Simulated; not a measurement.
# Ni2Dy2O8, a composed functional: a self-consistent calculation at fixed positions

Program: an electronic-structure code (development build), plane waves with its own PAW datasets. The cell is a known structure type with other elements put in, then strained and with its atoms displaced. It was generated, and needn't be a real material.

## Input

Lengths are in Å, energies in eV and positions fractional. Keys for the starting density, mixing and convergence are left out.

```yaml
crystal:
  lattice:
    - [-3.226167, 3.640963, 3.484337]
    - [3.201105, -3.471877, 3.278347]
    - [3.434979, 3.667023, -3.303409]
  atoms:
    - { symbol: Ni, position: [0.509598, 0.488956, 0.019914] }
    - { symbol: Ni, position: [0.002356, 0.504952, 0.485877] }
    - { symbol: Dy, position: [0.284998, 0.023586, 0.238437] }
    - { symbol: Dy, position: [0.724153, 0.967622, 0.75125] }
    - { symbol: O, position: [0.252754, 0.313263, 0.554623] }
    - { symbol: O, position: [0.295249, 0.729374, 0.946196] }
    - { symbol: O, position: [0.715288, 0.27699, 0.045749] }
    - { symbol: O, position: [0.717936, 0.649979, 0.440969] }
    - { symbol: O, position: [0.193773, 0.215127, 0.993391] }
    - { symbol: O, position: [0.726006, 0.217462, 0.537203] }
    - { symbol: O, position: [0.806961, 0.796983, 0.02009] }
    - { symbol: O, position: [0.282198, 0.799539, 0.477547] }
kpoints:
  mp_grid: { grid: [4, 4, 4], shift: [0.5, 0.5, 0.5] }
magnetization:
  spin_polarized: false
scf:
  occupations: { method: cold, width: 0.0136 }
  lower_state_search: "off"
hamiltonian:
  pseudopotentials: { kind: paw }
  xc: { exchange: { rpw86: 0.48, pbe: 0.52 }, correlation: pbe }
basis:
  ecutwfc: 420
```

## Result

- Free energy: -37528.3910 eV per cell, -3127.3659 eV per atom (its zero depends on the PAW datasets)
- Energy extrapolated to zero smearing: -37528.3908 eV per cell
- Valence electrons: 124
- k-points at the start of the run: 32
- Spin: not polarised

Electrons near each atom are the smooth valence density's integral over a sphere (radii in Å: Ni 1.38, Dy 1.40, O 0.95). The spheres may overlap, only waves up to 11 Å⁻¹ are summed, and the values aren't ionic charges.

| Atom | Electrons |
|---|---|
| Ni 1 | 17.42 |
| Ni 2 | 17.24 |
| Dy 3 | 18.20 |
| Dy 4 | 18.19 |
| O 5 | 5.43 |
| O 6 | 5.49 |
| O 7 | 5.52 |
| O 8 | 5.50 |
| O 9 | 5.53 |
| O 10 | 5.48 |
| O 11 | 5.49 |
| O 12 | 5.51 |

Long-wave Fourier components of the smooth valence density, as its integral over the cell times exp(-iG·r), in electrons:

| h k l | d, Å | Re | Im |
|---|---|---|---|
| 1 0 0 | 5.085 | -8.16 | 0.93 |
| 0 0 1 | 5.053 | 1.55 | -3.19 |
| 0 1 -1 | 4.837 | 7.66 | -4.80 |
| 1 -1 0 | 4.768 | -0.66 | -2.27 |
| 1 0 -1 | 4.754 | -1.71 | -0.97 |
| 0 1 0 | 4.709 | -1.13 | -0.56 |
| 1 -1 1 | 3.646 | -0.25 | -1.74 |
| 1 1 -1 | 3.378 | 54.3 | 0.47 |
| 1 -1 -1 | 3.314 | 59.2 | -1.49 |
| 1 0 1 | 2.995 | -43.2 | 1.63 |
| 0 1 -2 | 2.902 | -37.5 | -0.40 |
| 2 -1 0 | 2.884 | -37.6 | 4.58 |
| 1 1 0 | 2.845 | -6.29 | -1.50 |
| 0 1 1 | 2.820 | 1.64 | 1.88 |

This state isn't known to be the ground state.
